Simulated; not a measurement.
# CdCo3NCuCl2Ca2O2, PBEsol +U: a self-consistent calculation at fixed positions

Program: an electronic-structure code (development build), plane waves with its own PAW datasets. The cell is a stack of two films. It was generated, and needn't be a real material.

## Input

Lengths are in Å, energies in eV and positions fractional. Keys for the starting density, mixing and convergence are left out.

```yaml
crystal:
  lattice:
    - [3.889986, 0.005255, 0.01237]
    - [0.005255, 3.899274, -0.029577]
    - [0.038575, -0.092235, 12.023995]
  atoms:
    - { symbol: Cd, position: [0.868809, 0.77557, 0.235286] }
    - { symbol: Co, position: [0.38823, 0.786603, 0.074393] }
    - { symbol: Co, position: [0.395737, 0.247483, 0.2229] }
    - { symbol: Co, position: [0.886711, 0.252927, 0.078132] }
    - { symbol: "N", position: [0.402975, 0.255154, 0.081738] }
    - { symbol: Cu, position: [0.956999, 0.467802, 0.664568] }
    - { symbol: Cl, position: [0.967964, 0.474879, 0.881534] }
    - { symbol: Cl, position: [0.945117, 0.462747, 0.423081] }
    - { symbol: Ca, position: [0.445973, 0.975924, 0.526641] }
    - { symbol: Ca, position: [0.432696, 0.972874, 0.788456] }
    - { symbol: O, position: [0.969267, 0.958845, 0.660494] }
    - { symbol: O, position: [0.472562, 0.431437, 0.660068] }
kpoints:
  mp_grid: { grid: [5, 5, 2], shift: [0.5, 0.0, 0.0] }
magnetization:
  spin_polarized: false
scf:
  occupations: { method: fermi_dirac }
  lower_state_search: "off"
hamiltonian:
  pseudopotentials: { kind: paw }
  xc: pbesol
  hubbard:
    projectors: all-electron-ortho-atomic
    sites:
      - { species: Co, l: d, u: 7.6, j: 0.75 }
      - { species: Cu, l: d, u: 2.47, j: 0.66 }
basis:
  ecutwfc: 420
```

## Result

- Free energy: -37251.8311 eV per cell, -3104.3193 eV per atom (its zero depends on the PAW datasets)
- Energy extrapolated to zero smearing: -37251.7514 eV per cell
- Valence electrons: 141
- k-points at the start of the run: 26
- Spin: not polarised

Electrons near each atom are the smooth valence density's integral over a sphere (radii in Å: Cd 1.40, Co 1.39, N 1.02, Cu 1.40, Cl 1.28, Ca 1.40, O 0.95). The spheres may overlap, only waves up to 11 Å⁻¹ are summed, and the values aren't ionic charges.

| Atom | Electrons |
|---|---|
| Cd 1 | 18.87 |
| Co 2 | 16.97 |
| Co 3 | 17.26 |
| Co 4 | 17.01 |
| N 5 | 5.16 |
| Cu 6 | 19.29 |
| Cl 7 | 6.23 |
| Cl 8 | 6.22 |
| Ca 9 | 8.45 |
| Ca 10 | 8.49 |
| O 11 | 5.65 |
| O 12 | 5.66 |

Eigenvalues of the Hubbard occupation matrices (for one spin):

- Co 2 3d: 0.33 0.85 0.93 0.95 0.96
- Co 3 3d: 0.47 0.81 0.92 0.94 0.96
- Co 4 3d: 0.34 0.81 0.93 0.95 0.96
- Cu 6 3d: 0.82 0.96 0.99 0.99 0.99

Long-wave Fourier components of the smooth valence density, as its integral over the cell times exp(-iG·r), in electrons:

| h k l | d, Å | Re | Im |
|---|---|---|---|
| 0 0 1 | 12.023 | 14.5 | -15.3 |
| 0 0 2 | 6.011 | -21.0 | -52.1 |
| 0 0 3 | 4.008 | 4.89 | -5.47 |
| 0 1 0 | 3.899 | -5.59 | -6.77 |
| 1 0 0 | 3.890 | 7.85 | 2.52 |
| 0 1 -1 | 3.725 | 5.19 | 7.81 |
| 1 0 1 | 3.708 | -6.13 | 5.45 |
| 1 0 -1 | 3.694 | -8.80 | -12.9 |
| 0 1 1 | 3.692 | 7.38 | -13.3 |
| 0 1 -2 | 3.294 | 11.6 | -5.55 |
| 1 0 2 | 3.275 | -6.55 | -7.26 |
| 1 0 -2 | 3.256 | -6.53 | -2.36 |
| 0 1 2 | 3.249 | -3.79 | 2.15 |
| 0 0 4 | 3.006 | 1.68 | 1.01 |

This state isn't known to be the ground state.
